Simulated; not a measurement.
# Ba3O6Zn3, LDA +U: a self-consistent calculation at fixed positions

Program: an electronic-structure code (development build), plane waves with its own PAW datasets. The cell is strained, with displaced atoms. It was generated, and needn't be a real material.

## Input

Lengths are in Å, energies in eV and positions fractional. Keys for the starting density, mixing and convergence are left out.

```yaml
crystal:
  lattice:
    - [5.694935, 0.135181, -0.19556]
    - [-2.730397, 4.988307, 0.237488]
    - [-0.223734, 0.184563, 6.655823]
  atoms:
    - { symbol: Ba, position: [0.339036, 0.002953, 0.367905] }
    - { symbol: Ba, position: [0.983297, 0.2858, 0.670624] }
    - { symbol: Ba, position: [0.656755, 0.637326, 0.005772] }
    - { symbol: O, position: [0.654417, 0.09915, 0.072059] }
    - { symbol: O, position: [0.925265, 0.617489, 0.357423] }
    - { symbol: O, position: [0.418153, 0.317943, 0.711483] }
    - { symbol: O, position: [0.132348, 0.738067, 0.91597] }
    - { symbol: O, position: [0.623116, 0.890304, 0.641586] }
    - { symbol: O, position: [0.251147, 0.398973, 0.284929] }
    - { symbol: Zn, position: [0.394423, 0.993809, 0.826066] }
    - { symbol: Zn, position: [0.993023, 0.40319, 0.150895] }
    - { symbol: Zn, position: [0.608843, 0.579846, 0.492217] }
kpoints:
  mp_grid: { grid: [4, 4, 3], shift: [0.0, 0.0, 0.0] }
magnetization:
  spin_polarized: false
scf:
  occupations: { method: fermi_dirac }
  lower_state_search: "off"
hamiltonian:
  pseudopotentials: { kind: paw }
  xc: lda
  hubbard:
    projectors: all-electron-ortho-atomic
    sites: [{ species: Zn, l: d, u_eff: 8.46 }]
basis:
  ecutwfc: 420
```

## Result

- Free energy: -30416.3357 eV per cell, -2534.6946 eV per atom (its zero depends on the PAW datasets)
- Energy extrapolated to zero smearing: -30416.3357 eV per cell
- Valence electrons: 102
- k-points at the start of the run: 26
- Spin: not polarised

Electrons near each atom are the smooth valence density's integral over a sphere (radii in Å: Ba 1.40, O 0.95, Zn 1.40). The spheres may overlap, only waves up to 11 Å⁻¹ are summed, and the values aren't ionic charges.

| Atom | Electrons |
|---|---|
| Ba 1 | 7.50 |
| Ba 2 | 7.54 |
| Ba 3 | 7.44 |
| O 4 | 5.60 |
| O 5 | 5.63 |
| O 6 | 5.68 |
| O 7 | 5.73 |
| O 8 | 5.66 |
| O 9 | 5.72 |
| Zn 10 | 12.73 |
| Zn 11 | 12.35 |
| Zn 12 | 11.60 |

Eigenvalues of the Hubbard occupation matrices (for one spin):

- Zn 10 3d: 0.99 0.99 1.00 1.00 1.00
- Zn 11 3d: 0.99 1.00 1.00 1.00 1.00
- Zn 12 3d: 1.00 1.00 1.00 1.00 1.00

Long-wave Fourier components of the smooth valence density, as the integral over the cell of the density times exp(-iG·r), in electrons:

| h k l | d, Å | Re | Im |
|---|---|---|---|
| 0 0 1 | 6.636 | -0.38 | 1.43 |
| 1 0 0 | 5.058 | -9.74 | -0.22 |
| 0 1 0 | 5.045 | -8.89 | -0.81 |
| 1 -1 0 | 4.848 | -10.3 | -2.58 |
| 0 1 1 | 4.133 | 4.35 | 15.0 |
| 1 0 -1 | 4.089 | 4.47 | 12.5 |
| 1 -1 -1 | 4.088 | -20.7 | -1.08 |
| 1 0 1 | 3.960 | 9.36 | -17.9 |
| 0 1 -1 | 3.909 | 8.85 | -18.3 |
| 1 -1 1 | 3.761 | -14.7 | 2.09 |
| 0 0 2 | 3.318 | -3.04 | 0.21 |
| 1 1 0 | 2.959 | -21.8 | -10.0 |
| 1 -1 -2 | 2.857 | -14.1 | -2.80 |
| 0 1 2 | 2.849 | -18.9 | 20.5 |

This state isn't known to be the ground state.
